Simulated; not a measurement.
# La2Te6Fe2, PBE: a self-consistent calculation at fixed positions

Program: an electronic-structure code (development build), plane waves with its own PAW datasets. The cell is a known structure type with other elements put in, then strained and with its atoms displaced. It was generated, and needn't be a real material.

## Input

Lengths are in Å, energies in eV and positions fractional. Keys for the starting density, mixing and convergence are left out.

```yaml
crystal:
  lattice:
    - [7.573283, -0.086611, 0.169488]
    - [-0.042388, 3.749819, -0.041667]
    - [-3.128928, -0.069959, 9.446684]
  atoms:
    - { symbol: La, position: [0.323609, 0.365727, 0.301939] }
    - { symbol: La, position: [0.662283, 0.879422, 0.706297] }
    - { symbol: Te, position: [0.946337, 0.374514, 0.185564] }
    - { symbol: Te, position: [0.048289, 0.864771, 0.804875] }
    - { symbol: Te, position: [0.488216, 0.867525, 0.170244] }
    - { symbol: Te, position: [0.520183, 0.350899, 0.84177] }
    - { symbol: Te, position: [0.712381, 0.347312, 0.487854] }
    - { symbol: Te, position: [0.279256, 0.881326, 0.500268] }
    - { symbol: Fe, position: [0.105411, 0.862382, 0.091634] }
    - { symbol: Fe, position: [0.885867, 0.364558, 0.911814] }
kpoints:
  mp_grid: { grid: [3, 5, 2], shift: [0.0, 0.0, 0.0] }
magnetization:
  spin_polarized: false
scf:
  occupations: { method: fermi_dirac }
  lower_state_search: "off"
hamiltonian:
  pseudopotentials: { kind: paw }
  xc: pbe
basis:
  ecutwfc: 420
```

## Result

- Free energy: -63339.2578 eV per cell, -6333.9258 eV per atom (its zero depends on the PAW datasets)
- Energy extrapolated to zero smearing: -63339.0675 eV per cell
- Valence electrons: 150
- k-points at the start of the run: 16
- Spin: not polarised

Electrons near each atom are the smooth valence density's integral over a sphere (radii in Å: La 1.40, Te 1.40, Fe 1.40). The spheres may overlap, only waves up to 11 Å⁻¹ are summed, and the values aren't ionic charges.

| Atom | Electrons |
|---|---|
| La 1 | 8.76 |
| La 2 | 8.72 |
| Te 3 | 14.25 |
| Te 4 | 14.16 |
| Te 5 | 14.22 |
| Te 6 | 14.31 |
| Te 7 | 14.18 |
| Te 8 | 14.27 |
| Fe 9 | 15.67 |
| Fe 10 | 15.68 |

Long-wave Fourier components of the smooth valence density, as its integral over the cell times exp(-iG·r), in electrons:

| h k l | d, Å | Re | Im |
|---|---|---|---|
| 0 0 1 | 9.513 | 16.5 | -1.50 |
| 1 0 0 | 7.240 | 6.91 | 1.29 |
| 1 0 -1 | 6.803 | 41.1 | 2.13 |
| 1 0 1 | 5.087 | 5.71 | 2.14 |
| 0 0 2 | 4.756 | -5.07 | 2.06 |
| 1 0 -2 | 4.651 | 11.6 | 2.94 |
| 2 0 -1 | 3.771 | 32.5 | 0.47 |
| 0 1 0 | 3.748 | 2.41 | -2.05 |
| 2 0 0 | 3.620 | 17.9 | -1.80 |
| 1 0 2 | 3.529 | -4.90 | -2.35 |
| 0 1 -1 | 3.514 | -4.40 | 0.00 |
| 0 1 1 | 3.462 | -0.34 | 1.04 |
| 2 0 -2 | 3.402 | -20.9 | 3.78 |
| 1 -1 0 | 3.368 | -28.5 | -25.3 |

This state isn't known to be the ground state.
